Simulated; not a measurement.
# Sr2Ni2O6, PBE +U: a self-consistent calculation at fixed positions

Program: an electronic-structure code (development build), plane waves with its own PAW datasets. The cell is a known structure type with other elements put in, at an estimated volume. It was generated, and needn't be a real material.

## Input

Lengths are in Å, energies in eV and positions fractional. Keys for the starting density, mixing and convergence are left out.

```yaml
crystal:
  lattice:
    - [3.833837, 0.0, 3.833837]
    - [0.0, 3.833837, 0.0]
    - [3.833837, 0.0, -3.833837]
  atoms:
    - { symbol: Sr, position: [0.0, 0.0, 0.0] }
    - { symbol: Sr, position: [0.5, 0.0, 0.5] }
    - { symbol: Ni, position: [0.0, 0.5, 0.5] }
    - { symbol: Ni, position: [0.5, 0.5, 0.0] }
    - { symbol: O, position: [0.25, 0.5, 0.25] }
    - { symbol: O, position: [0.75, 0.5, 0.75] }
    - { symbol: O, position: [0.25, 0.5, 0.75] }
    - { symbol: O, position: [0.75, 0.5, 0.25] }
    - { symbol: O, position: [0.0, 0.0, 0.5] }
    - { symbol: O, position: [0.5, 0.0, 0.0] }
kpoints:
  mp_grid: { grid: [4, 5, 4], shift: [0.0, 0.5, 0.0] }
magnetization:
  spin_polarized: true
  magnetic_field: 255.5
scf:
  occupations: { method: fermi_dirac }
hamiltonian:
  pseudopotentials: { kind: paw }
  xc: pbe
  hubbard:
    projectors: all-electron-ortho-atomic
    sites: [{ species: Ni, l: d, u_eff: 2.57 }]
basis:
  ecutwfc: 420
```

## Result

- Free energy: -22170.0068 eV per cell, -2217.0007 eV per atom (its zero depends on the PAW datasets)
- Energy extrapolated to zero smearing: -22169.8843 eV per cell
- Valence electrons: 92
- k-points at the start of the run: 18
- Spin: collinear
- Total spin moment of the cell: about 0.4 μB

Electrons near each atom are the smooth valence density's integral over a sphere (radii in Å: Sr 1.40, Ni 1.38, O 0.95). The spheres may overlap, only waves up to 11 Å⁻¹ are summed, and the values aren't ionic charges. The spin moments are the program's own, from other spheres that don't overlap.

| Atom | Electrons | Spin moment, μB |
|---|---|---|
| Sr 1 | 8.02 | 0.00 |
| Sr 2 | 8.02 | 0.00 |
| Ni 3 | 18.63 | 0.83 |
| Ni 4 | 18.63 | 0.83 |
| O 5 | 5.61 | -0.21 |
| O 6 | 5.61 | -0.21 |
| O 7 | 5.61 | -0.21 |
| O 8 | 5.61 | -0.21 |
| O 9 | 5.61 | -0.19 |
| O 10 | 5.61 | -0.19 |

Long-wave Fourier components of the smooth valence density, as the integral over the cell of the density times exp(-iG·r), in electrons:

| h k l | d, Å | Re | Im |
|---|---|---|---|
| 1 0 1 | 3.834 | -27.6 | 0.00 |
| 0 1 0 | 3.834 | -27.6 | 0.00 |
| 1 0 -1 | 3.834 | -27.6 | 0.00 |
| 1 1 1 | 2.711 | 25.2 | 0.00 |
| 1 -1 1 | 2.711 | 25.2 | 0.00 |
| 2 0 0 | 2.711 | 25.2 | 0.00 |
| 0 0 2 | 2.711 | 25.2 | 0.00 |
| 1 1 -1 | 2.711 | 25.2 | 0.00 |
| 1 -1 -1 | 2.711 | 25.2 | 0.00 |
| 2 1 0 | 2.213 | 3.74 | 0.00 |
| 2 -1 0 | 2.213 | 3.74 | 0.00 |
| 0 1 2 | 2.213 | 3.74 | 0.00 |
| 0 1 -2 | 2.213 | 3.74 | 0.00 |
| 2 0 2 | 1.917 | 41.0 | 0.00 |

This state isn't known to be the ground state.
